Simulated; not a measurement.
# BiI, PBE with spin-orbit coupling: a self-consistent calculation at fixed positions

Program: an electronic-structure code (development build), plane waves with its own PAW datasets. The cell is a known structure type with other elements put in, then strained and with its atoms displaced. It was generated, and needn't be a real material.

## Input

Lengths are in Å, energies in eV and positions fractional. Keys for the starting density, mixing and convergence are left out.

```yaml
crystal:
  lattice:
    - [4.229995, 0.003525, -0.006104]
    - [0.003525, 4.224857, 0.004901]
    - [-0.006104, 0.004901, 4.238693]
  atoms:
    - { symbol: Bi, position: [0.993165, 0.863471, 0.051086] }
    - { symbol: I, position: [0.505959, 0.598548, 0.588222] }
kpoints:
  mp_grid: { grid: [4, 4, 4], shift: [0.0, 0.0, 0.0] }
magnetization:
  noncollinear: true
  spin_orbit: true
scf:
  occupations: { method: fermi_dirac }
hamiltonian:
  pseudopotentials: { kind: paw_fr }
  xc: pbe
basis:
  ecutwfc: 420
```

## Result

- Free energy: -19954.1291 eV per cell, -9977.0645 eV per atom (its zero depends on the PAW datasets)
- Energy extrapolated to zero smearing: -19954.1129 eV per cell
- Valence electrons: 32
- k-points at the start of the run: 36
- Spin: spinor wavefunctions, with every site's spin moment under 0.01 μB

Electrons near each atom are the smooth valence density's integral over a sphere (radii in Å: Bi 1.40, I 1.40). The spheres may overlap, only waves up to 11 Å⁻¹ are summed, and the values aren't ionic charges.

| Atom | Electrons |
|---|---|
| Bi 1 | 12.77 |
| I 2 | 15.06 |

Long-wave Fourier components of the smooth valence density, as the integral over the cell of the density times exp(-iG·r), in electrons:

| h k l | d, Å | Re | Im |
|---|---|---|---|
| 0 0 1 | 4.239 | -0.85 | 3.40 |
| 1 0 0 | 4.230 | -2.22 | 0.93 |
| 0 1 0 | 4.225 | -3.57 | 15.3 |
| 1 0 -1 | 2.998 | 16.2 | 7.84 |
| 0 1 1 | 2.996 | 10.6 | -5.26 |
| 1 1 0 | 2.992 | 12.8 | 0.00 |
| 1 0 1 | 2.990 | 16.0 | -7.82 |
| 0 1 -1 | 2.989 | 13.0 | 6.55 |
| 1 -1 0 | 2.987 | 13.7 | -0.17 |
| 1 -1 -1 | 2.446 | 1.96 | -10.4 |
| 1 1 -1 | 2.445 | -6.10 | 6.60 |
| 1 1 1 | 2.444 | 2.27 | 11.1 |
| 1 -1 1 | 2.437 | -5.63 | -5.75 |
| 0 0 2 | 2.119 | 7.04 | -9.19 |

This state isn't known to be the ground state.
